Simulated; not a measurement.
# Ag2Dy3Tb2, r2SCAN: a self-consistent calculation at fixed positions

Program: an electronic-structure code (development build), plane waves with its own PAW datasets. The cell is a crystal's, with a point defect. It was generated, and needn't be a real material.

## Input

Lengths are in Å, energies in eV and positions fractional. Keys for the starting density, mixing and convergence are left out.

```yaml
crystal:
  lattice:
    - [-3.996745, 7.691477, 3.863947]
    - [3.879952, -0.091568, 3.930291]
    - [3.879169, 3.832343, -0.090785]
  atoms:
    - { symbol: Ag, position: [0.995222, 0.939204, 0.032512] }
    - { symbol: Ag, position: [0.519631, 0.466326, 0.021626] }
    - { symbol: Dy, position: [0.121304, 0.394006, 0.322578] }
    - { symbol: Dy, position: [0.570913, 0.92571, 0.205866] }
    - { symbol: Dy, position: [0.872025, 0.638265, 0.771125] }
    - { symbol: Tb, position: [0.252727, 0.76288, 0.540123] }
    - { symbol: Tb, position: [0.770571, 0.276944, 0.482797] }
kpoints:
  mp_grid: { grid: [2, 4, 4], shift: [0.5, 0.0, 0.5] }
magnetization:
  spin_polarized: false
scf:
  occupations: { method: fermi_dirac, width: 0.0162 }
  lower_state_search: standard
hamiltonian:
  pseudopotentials: { kind: paw }
  xc: r2scan
basis:
  ecutwfc: 500
```

## Result

- Free energy: -66947.2478 eV per cell, -9563.8925 eV per atom (its zero depends on the PAW datasets)
- Energy extrapolated to zero smearing: -66947.2141 eV per cell
- Valence electrons: 136
- k-points at the start of the run: 16
- Spin: not polarised

Electrons near each atom are the smooth valence density's integral over a sphere (radii in Å: Ag 1.40, Dy 1.40, Tb 1.40). The spheres may overlap, only waves up to 11 Å⁻¹ are summed, and the values aren't ionic charges.

| Atom | Electrons |
|---|---|
| Ag 1 | 17.98 |
| Ag 2 | 18.02 |
| Dy 3 | 17.82 |
| Dy 4 | 17.84 |
| Dy 5 | 17.81 |
| Tb 6 | 16.83 |
| Tb 7 | 16.81 |

Long-wave Fourier components of the smooth valence density, as its integral over the cell times exp(-iG·r), in electrons:

| h k l | d, Å | Re | Im |
|---|---|---|---|
| 1 0 0 | 9.021 | 11.8 | 11.3 |
| 0 1 0 | 4.786 | -10.8 | 12.3 |
| 1 0 1 | 4.697 | -18.4 | 23.6 |
| 0 1 1 | 4.661 | -10.0 | -2.30 |
| 1 -1 0 | 4.563 | -10.0 | 0.11 |
| 0 0 1 | 4.560 | 1.69 | -17.0 |
| 2 0 0 | 4.511 | 12.3 | -10.7 |
| 1 1 1 | 4.421 | 3.52 | 23.0 |
| 1 1 0 | 3.957 | 11.0 | 3.92 |
| 1 -1 -1 | 3.908 | 15.7 | -19.2 |
| 2 0 1 | 3.860 | 18.2 | -18.3 |
| 1 0 -1 | 3.640 | -0.25 | -2.29 |
| 2 -1 0 | 3.604 | 21.1 | -9.14 |
| 2 1 1 | 3.517 | 19.6 | -16.1 |

This state isn't known to be the ground state.
